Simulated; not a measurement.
# Lu2O6B2, a composed functional: a self-consistent calculation at fixed positions

Program: an electronic-structure code (development build), plane waves with its own PAW datasets. The cell is strained, with displaced atoms. It was generated, and needn't be a real material.

## Input

Lengths are in Å, energies in eV and positions fractional. Keys for the starting density, mixing and convergence are left out.

```yaml
crystal:
  lattice:
    - [2.411868, 4.295551, 0.03871]
    - [-2.595728, 4.401703, 0.054245]
    - [-2.551521, 1.561619, 5.584157]
  atoms:
    - { symbol: Lu, position: [0.991842, 0.008131, 0.001596] }
    - { symbol: Lu, position: [0.481413, 0.010043, 0.500137] }
    - { symbol: O, position: [0.979943, 0.77895, 0.751253] }
    - { symbol: O, position: [0.240413, 0.212079, 0.749811] }
    - { symbol: O, position: [0.537855, 0.502937, 0.749654] }
    - { symbol: O, position: [0.031462, 0.219688, 0.236088] }
    - { symbol: O, position: [0.745001, 0.79098, 0.250297] }
    - { symbol: O, position: [0.470322, 0.494317, 0.243271] }
    - { symbol: B, position: [0.233723, 0.505176, 0.747687] }
    - { symbol: B, position: [0.751177, 0.488467, 0.257509] }
kpoints:
  mp_grid: { grid: [4, 5, 3], shift: [0.5, 0.5, 0.5] }
magnetization:
  spin_polarized: false
scf:
  occupations: { method: fermi_dirac }
  lower_state_search: "off"
hamiltonian:
  pseudopotentials: { kind: paw }
  xc: { exchange: rpbe, correlation: none }
basis:
  ecutwfc: 420
```

## Result

- Free energy: -32948.9577 eV per cell, -3294.8958 eV per atom (its zero depends on the PAW datasets)
- Energy extrapolated to zero smearing: -32948.9577 eV per cell
- Valence electrons: 92
- k-points at the start of the run: 30
- Spin: not polarised

Electrons near each atom are the smooth valence density's integral over a sphere (radii in Å: Lu 1.40, O 0.95, B 1.15). The spheres may overlap, only waves up to 11 Å⁻¹ are summed, and the values aren't ionic charges.

| Atom | Electrons |
|---|---|
| Lu 1 | 22.92 |
| Lu 2 | 22.86 |
| O 3 | 5.92 |
| O 4 | 5.85 |
| O 5 | 5.84 |
| O 6 | 5.87 |
| O 7 | 5.81 |
| O 8 | 5.91 |
| B 9 | 4.70 |
| B 10 | 4.63 |

Long-wave Fourier components of the smooth valence density, as the integral over the cell of the density times exp(-iG·r), in electrons:

| h k l | d, Å | Re | Im |
|---|---|---|---|
| 0 0 1 | 5.560 | 0.63 | -0.16 |
| 0 1 1 | 4.287 | -0.58 | -0.55 |
| 1 1 0 | 4.183 | 0.36 | -1.63 |
| 1 0 0 | 4.133 | 0.52 | -1.37 |
| 1 1 1 | 3.887 | 30.7 | 0.71 |
| 0 1 0 | 3.879 | 29.7 | -2.36 |
| 1 0 -1 | 3.785 | 29.0 | 2.51 |
| 0 1 2 | 3.056 | 41.3 | -2.08 |
| 1 0 1 | 2.988 | 42.3 | 3.19 |
| 1 1 -1 | 2.977 | 41.1 | 0.64 |
| 0 0 2 | 2.780 | 4.81 | -1.36 |
| 1 1 2 | 2.673 | -0.85 | -1.13 |
| 0 1 -1 | 2.643 | 0.42 | 0.12 |
| 1 0 -2 | 2.619 | 0.14 | -0.38 |

This state isn't known to be the ground state.
